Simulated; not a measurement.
# Au6Cd2, PBEsol: a self-consistent calculation at fixed positions

Program: an electronic-structure code (development build), plane waves with its own PAW datasets. The cell is a known structure type with other elements put in, then strained and with its atoms displaced. It was generated, and needn't be a real material.

## Input

Lengths are in Å, energies in eV and positions fractional. Keys for the starting density, mixing and convergence are left out.

```yaml
crystal:
  lattice:
    - [-0.13312, -0.074787, 6.699708]
    - [5.246396, -3.794362, 3.285308]
    - [5.285938, 3.662212, -3.499684]
  atoms:
    - { symbol: Au, position: [0.500343, 0.021087, 0.526447] }
    - { symbol: Au, position: [0.976164, 0.004649, 0.491823] }
    - { symbol: Au, position: [0.511823, 0.492304, 0.00822] }
    - { symbol: Au, position: [0.975759, 0.517398, 0.9731] }
    - { symbol: Cd, position: [0.456275, 0.994263, 0.992716] }
    - { symbol: Au, position: [0.453839, 0.524426, 0.453504] }
    - { symbol: Au, position: [0.973697, 0.548717, 0.497302] }
    - { symbol: Cd, position: [0.013587, 0.991352, 0.023226] }
kpoints:
  mp_grid: { grid: [4, 3, 3], shift: [0.0, 0.5, 0.0] }
magnetization:
  spin_polarized: false
scf:
  occupations: { method: fermi_dirac }
  lower_state_search: "off"
hamiltonian:
  pseudopotentials: { kind: paw }
  xc: pbesol
basis:
  ecutwfc: 420
```

## Result

- Free energy: -94400.6356 eV per cell, -11800.0794 eV per atom (its zero depends on the PAW datasets)
- Energy extrapolated to zero smearing: -94400.5604 eV per cell
- Valence electrons: 154
- k-points at the start of the run: 19
- Spin: not polarised

Electrons near each atom are the smooth valence density's integral over a sphere (radii in Å: Au 1.40, Cd 1.40). The spheres may overlap, only waves up to 11 Å⁻¹ are summed, and the values aren't ionic charges.

| Atom | Electrons |
|---|---|
| Au 1 | 17.48 |
| Au 2 | 17.48 |
| Au 3 | 17.48 |
| Au 4 | 17.48 |
| Cd 5 | 18.44 |
| Au 6 | 17.46 |
| Au 7 | 17.46 |
| Cd 8 | 18.44 |

Long-wave Fourier components of the smooth valence density, as its integral over the cell times exp(-iG·r), in electrons:

| h k l | d, Å | Re | Im |
|---|---|---|---|
| 0 1 0 | 6.116 | 3.00 | 7.56 |
| 0 0 1 | 5.969 | 2.60 | -3.01 |
| 1 0 -1 | 5.755 | 0.48 | -4.24 |
| 1 1 0 | 5.547 | 0.88 | 1.66 |
| 0 1 1 | 5.262 | 1.99 | 0.95 |
| 1 1 -1 | 5.017 | 0.63 | -0.76 |
| 1 0 0 | 4.901 | 0.70 | -2.02 |
| 0 1 -1 | 3.689 | 1.17 | -4.37 |
| 1 -1 -1 | 3.673 | -1.40 | 1.12 |
| 1 0 -2 | 3.654 | 0.90 | -0.64 |
| 1 2 0 | 3.608 | -0.04 | -6.75 |
| 1 1 1 | 3.505 | 1.66 | -24.9 |
| 2 1 -1 | 3.347 | 1.26 | 6.75 |
| 0 2 1 | 3.200 | 6.40 | 13.4 |

This state isn't known to be the ground state.
